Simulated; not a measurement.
# Cl2N2Ca4, a composed functional: a self-consistent calculation at fixed positions

Program: an electronic-structure code (development build), plane waves with its own PAW datasets. The cell is a known structure type with other elements put in, then strained and with its atoms displaced. It was generated, and needn't be a real material.

## Input

Lengths are in Å, energies in eV and positions fractional. Keys for the starting density, mixing and convergence are left out.

```yaml
crystal:
  lattice:
    - [1.8143, 3.047302, -0.005554]
    - [-1.832281, 3.057683, 0.001185]
    - [-0.038552, -0.014432, 21.10381]
  atoms:
    - { symbol: Cl, position: [0.288679, 0.422311, 0.745855] }
    - { symbol: Cl, position: [0.639016, 0.663608, 0.243887] }
    - { symbol: "N", position: [0.064947, 0.966236, 0.991273] }
    - { symbol: "N", position: [0.989422, 0.9618, 0.511441] }
    - { symbol: Ca, position: [0.357033, 0.334507, 0.078804] }
    - { symbol: Ca, position: [0.715548, 0.701646, 0.577849] }
    - { symbol: Ca, position: [0.254487, 0.248772, 0.416877] }
    - { symbol: Ca, position: [0.608226, 0.655285, 0.925204] }
kpoints:
  mp_grid: { grid: [6, 6, 1], shift: [0.0, 0.0, 0.5] }
magnetization:
  spin_polarized: false
scf:
  occupations: { method: methfessel_paxton, width: 0.0121 }
  lower_state_search: "off"
hamiltonian:
  pseudopotentials: { kind: paw }
  xc: { exchange: rpbe, correlation: pbe }
basis:
  ecutwfc: 420
```

## Result

- Free energy: -10225.1247 eV per cell, -1278.1406 eV per atom (its zero depends on the PAW datasets)
- Energy extrapolated to zero smearing: -10225.1246 eV per cell
- Valence electrons: 64
- k-points at the start of the run: 20
- Spin: not polarised

Electrons near each atom are the smooth valence density's integral over a sphere (radii in Å: Cl 1.28, N 1.02, Ca 1.40). The spheres may overlap, only waves up to 11 Å⁻¹ are summed, and the values aren't ionic charges.

| Atom | Electrons |
|---|---|
| Cl 1 | 6.05 |
| Cl 2 | 6.06 |
| N 3 | 4.60 |
| N 4 | 4.59 |
| Ca 5 | 8.34 |
| Ca 6 | 8.58 |
| Ca 7 | 8.34 |
| Ca 8 | 8.54 |

Long-wave Fourier components of the smooth valence density, as the integral over the cell of the density times exp(-iG·r), in electrons:

| h k l | d, Å | Re | Im |
|---|---|---|---|
| 0 0 1 | 21.104 | 0.30 | 0.14 |
| 0 0 2 | 10.552 | 16.8 | -1.00 |
| 0 0 3 | 7.035 | 0.99 | 1.78 |
| 0 0 4 | 5.276 | 9.20 | 1.05 |
| 0 0 5 | 4.221 | 1.50 | 4.47 |
| 0 0 6 | 3.517 | -25.7 | -2.34 |
| 0 1 0 | 3.139 | -6.00 | 2.75 |
| 1 0 0 | 3.123 | -5.79 | -2.89 |
| 0 1 1 | 3.106 | -9.21 | -1.78 |
| 0 1 -1 | 3.103 | 1.35 | 1.92 |
| 1 0 -1 | 3.091 | -3.32 | -3.30 |
| 1 0 1 | 3.087 | -9.16 | -1.15 |
| 1 1 0 | 3.053 | -8.27 | -2.69 |
| 1 1 -1 | 3.022 | 7.42 | -1.96 |

This state isn't known to be the ground state.
